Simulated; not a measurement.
# B2La4N6, a composed functional: a self-consistent calculation at fixed positions

Program: an electronic-structure code (development build), plane waves with its own PAW datasets. The cell is a crystal's, with a point defect. It was generated, and needn't be a real material.

## Input

Lengths are in Å, energies in eV and positions fractional. Keys for the starting density, mixing and convergence are left out.

```yaml
crystal:
  lattice:
    - [-0.006221, 3.549084, -0.001712]
    - [6.272993, -1.785173, -0.115899]
    - [2.662931, -0.00018, -8.696525]
  atoms:
    - { symbol: B, position: [0.948399, 0.885404, 0.582124] }
    - { symbol: B, position: [0.048801, 0.109872, 0.414859] }
    - { symbol: La, position: [0.614233, 0.246955, 0.624002] }
    - { symbol: La, position: [0.310748, 0.624415, 0.812814] }
    - { symbol: La, position: [0.688051, 0.376883, 0.18683] }
    - { symbol: "N", position: [0.028099, 0.04914, 0.257862] }
    - { symbol: "N", position: [0.981435, 0.951684, 0.740174] }
    - { symbol: "N", position: [0.350721, 0.685891, 0.078713] }
    - { symbol: "N", position: [0.663553, 0.318196, 0.918239] }
    - { symbol: La, position: [0.992172, 4.3e-05, 0.000245] }
    - { symbol: "N", position: [0.168087, 0.340173, 0.412393] }
    - { symbol: "N", position: [0.830241, 0.65563, 0.587074] }
kpoints:
  mp_grid: { grid: [5, 3, 2], shift: [0.5, 0.5, 0.5] }
magnetization:
  spin_polarized: false
scf:
  occupations: { method: methfessel_paxton, width: 0.1025 }
  lower_state_search: "off"
hamiltonian:
  pseudopotentials: { kind: paw }
  xc:
    exchange: { pbe: { weight: 1.0, kappa: 1.144, mu: 0.2202 } }
    correlation: lyp
total_charge: 1
basis:
  ecutwfc: 420
```

## Result

- Free energy: -27649.4054 eV per cell, -2304.1171 eV per atom (its zero depends on the PAW datasets)
- Energy extrapolated to zero smearing: -27649.4033 eV per cell
- Valence electrons: 79
- k-points at the start of the run: 15
- Spin: not polarised

Electrons near each atom are the smooth valence density's integral over a sphere (radii in Å: B 1.15, La 1.40, N 1.02). The spheres may overlap, only waves up to 11 Å⁻¹ are summed, and the values aren't ionic charges.

| Atom | Electrons |
|---|---|
| B 1 | 3.76 |
| B 2 | 3.81 |
| La 3 | 8.27 |
| La 4 | 8.29 |
| La 5 | 8.24 |
| N 6 | 4.74 |
| N 7 | 4.95 |
| N 8 | 4.67 |
| N 9 | 4.75 |
| La 10 | 8.27 |
| N 11 | 4.97 |
| N 12 | 4.88 |

Long-wave Fourier components of the smooth valence density, as its integral over the cell times exp(-iG·r), in electrons:

| h k l | d, Å | Re | Im |
|---|---|---|---|
| 0 0 1 | 8.645 | 5.13 | 6.58 |
| 0 1 0 | 5.961 | 0.30 | -7.94 |
| 0 1 1 | 5.825 | -7.96 | 5.66 |
| 0 0 2 | 4.323 | -0.52 | -6.23 |
| 0 1 -1 | 4.320 | 8.21 | 4.58 |
| 0 1 2 | 4.168 | 4.68 | -0.21 |
| 1 -1 0 | 3.405 | 7.60 | -3.49 |
| 1 0 0 | 3.398 | 7.40 | 3.41 |
| 1 -1 -1 | 3.267 | -6.57 | 5.15 |
| 1 0 1 | 3.264 | -6.04 | -3.98 |
| 0 2 1 | 3.133 | 8.54 | -2.63 |
| 1 -1 1 | 3.077 | -0.80 | 0.35 |
| 0 1 -2 | 3.075 | -4.71 | 0.22 |
| 1 0 -1 | 3.071 | -1.39 | 0.45 |

This state isn't known to be the ground state.
